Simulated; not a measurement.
# Tb3Sn4Cu4, PBE: a self-consistent calculation at fixed positions

Program: an electronic-structure code (development build), plane waves with its own PAW datasets. The cell is a known structure type with other elements put in, then strained and with its atoms displaced. It was generated, and needn't be a real material.

## Input

Lengths are in Å, energies in eV and positions fractional. Keys for the starting density, mixing and convergence are left out.

```yaml
crystal:
  lattice:
    - [0.033215, -0.02982, 4.332826]
    - [-0.033855, -6.731452, 0.047136]
    - [7.261487, 3.416181, -2.134858]
  atoms:
    - { symbol: Tb, position: [0.134032, 0.134038, 0.266348] }
    - { symbol: Tb, position: [0.876355, 0.862153, 0.732738] }
    - { symbol: Tb, position: [0.030196, 0.512969, 0.018868] }
    - { symbol: Sn, position: [0.215036, 0.739098, 0.428315] }
    - { symbol: Sn, position: [0.800699, 0.289262, 0.576972] }
    - { symbol: Cu, position: [0.312739, 0.148768, 0.669621] }
    - { symbol: Cu, position: [0.668757, 0.861374, 0.343627] }
    - { symbol: Cu, position: [0.314598, 0.525844, 0.6667] }
    - { symbol: Cu, position: [0.673631, 0.479064, 0.341512] }
    - { symbol: Sn, position: [0.525213, 0.810494, 0.996851] }
    - { symbol: Sn, position: [0.507191, 0.189729, 0.996485] }
kpoints:
  mp_grid: { grid: [4, 3, 3], shift: [0.5, 0.5, 0.0] }
magnetization:
  spin_polarized: false
scf:
  occupations: { method: fermi_dirac }
  lower_state_search: "off"
hamiltonian:
  pseudopotentials: { kind: paw }
  xc: pbe
basis:
  ecutwfc: 420
```

## Result

- Free energy: -80417.6599 eV per cell, -7310.6964 eV per atom (its zero depends on the PAW datasets)
- Energy extrapolated to zero smearing: -80416.3845 eV per cell
- Valence electrons: 189
- k-points at the start of the run: 18
- Spin: not polarised

Electrons near each atom are the smooth valence density's integral over a sphere (radii in Å: Tb 1.40, Sn 1.40, Cu 1.40). The spheres may overlap, only waves up to 11 Å⁻¹ are summed, and the values aren't ionic charges.

| Atom | Electrons |
|---|---|
| Tb 1 | 16.94 |
| Tb 2 | 16.95 |
| Tb 3 | 16.92 |
| Sn 4 | 12.59 |
| Sn 5 | 12.57 |
| Cu 6 | 18.78 |
| Cu 7 | 18.77 |
| Cu 8 | 18.71 |
| Cu 9 | 18.64 |
| Sn 10 | 12.65 |
| Sn 11 | 12.65 |

Long-wave Fourier components of the smooth valence density, as its integral over the cell times exp(-iG·r), in electrons:

| h k l | d, Å | Re | Im |
|---|---|---|---|
| 0 0 1 | 7.260 | -21.5 | 0.13 |
| 0 1 -1 | 6.130 | -4.87 | -0.18 |
| 0 1 0 | 6.083 | -2.70 | 1.78 |
| 1 0 0 | 4.169 | -9.62 | -2.88 |
| 1 0 -1 | 4.134 | -19.2 | -2.18 |
| 0 1 -2 | 3.949 | 8.98 | -2.34 |
| 0 1 1 | 3.911 | 6.54 | 0.00 |
| 1 1 -1 | 3.666 | 9.97 | 6.05 |
| 0 0 2 | 3.630 | -11.5 | -0.90 |
| 1 -1 0 | 3.620 | 11.3 | 1.81 |
| 0 2 -1 | 3.365 | -2.24 | -2.01 |
| 1 1 0 | 3.283 | -18.5 | 1.52 |
| 1 -1 1 | 3.263 | -17.2 | 3.66 |
| 1 1 -2 | 3.263 | -18.1 | -0.13 |

This state isn't known to be the ground state.
